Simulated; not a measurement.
# TeBi2BrP4, HSE06: a self-consistent calculation at fixed positions

Program: an electronic-structure code (development build), plane waves with its own PAW datasets. The cell is a known structure type with other elements put in, at an estimated volume. It was generated, and needn't be a real material.

## Input

Lengths are in Å, energies in eV and positions fractional. Keys for the starting density, mixing and convergence are left out.

```yaml
crystal:
  lattice:
    - [4.279339, 0.0, 0.0]
    - [0.0, 4.279339, 0.0]
    - [0.0, 0.0, 10.149074]
  atoms:
    - { symbol: Te, position: [0.0, 0.0, 0.0] }
    - { symbol: Bi, position: [0.5, 0.5, 0.7282] }
    - { symbol: Bi, position: [0.5, 0.5, 0.2718] }
    - { symbol: Br, position: [0.0, 0.0, 0.5] }
    - { symbol: P, position: [0.5, 0.0, 0.853] }
    - { symbol: P, position: [0.0, 0.5, 0.853] }
    - { symbol: P, position: [0.5, 0.0, 0.147] }
    - { symbol: P, position: [0.0, 0.5, 0.147] }
kpoints:
  mp_grid: { grid: [3, 3, 1], shift: [0, 0, 0] }
magnetization:
  spin_polarized: false
scf:
  occupations: { method: fermi_dirac }
hamiltonian:
  pseudopotentials: { kind: paw }
  xc: hse06
basis:
  ecutwfc: 420
```

## Result

The hybrid ran on the mesh above. Its free energy and density were then corrected to a 4×4×2 mesh, by adding the change that a PBE run showed between the two meshes.

- Free energy: -37587.2372 eV per cell, -4698.4046 eV per atom (its zero depends on the PAW datasets)
- Valence electrons: 73
- k-points at the start of the run: 3
- Spin: not polarised

Electrons near each atom are the smooth valence density's integral over a sphere (radii in Å: Te 1.40, Bi 1.40, Br 1.40, P 1.39). The spheres may overlap, only waves up to 11 Å⁻¹ are summed, and the values aren't ionic charges.

| Atom | Electrons |
|---|---|
| Te 1 | 14.30 |
| Bi 2 | 13.05 |
| Bi 3 | 13.05 |
| Br 4 | 6.03 |
| P 5 | 4.77 |
| P 6 | 4.77 |
| P 7 | 4.77 |
| P 8 | 4.77 |

Long-wave Fourier components of the smooth valence density, as its integral over the cell times exp(-iG·r), in electrons:

| h k l | d, Å | Re | Im |
|---|---|---|---|
| 0 0 1 | 10.149 | 15.6 | 0.00 |
| 0 0 2 | 5.074 | -7.90 | 0.00 |
| 0 1 0 | 4.279 | -4.55 | 0.00 |
| 1 0 0 | 4.279 | -4.55 | 0.00 |
| 0 1 1 | 3.943 | 9.71 | 0.00 |
| 0 1 -1 | 3.943 | 9.71 | 0.00 |
| 1 0 1 | 3.943 | 9.71 | 0.00 |
| 1 0 -1 | 3.943 | 9.71 | 0.00 |
| 0 0 3 | 3.383 | 5.33 | 0.00 |
| 0 1 2 | 3.271 | 29.9 | 0.00 |
| 0 1 -2 | 3.271 | 29.9 | 0.00 |
| 1 0 2 | 3.271 | 29.9 | 0.00 |
| 1 0 -2 | 3.271 | 29.9 | 0.00 |
| 1 1 0 | 3.026 | 20.9 | 0.00 |

This state isn't known to be the ground state.
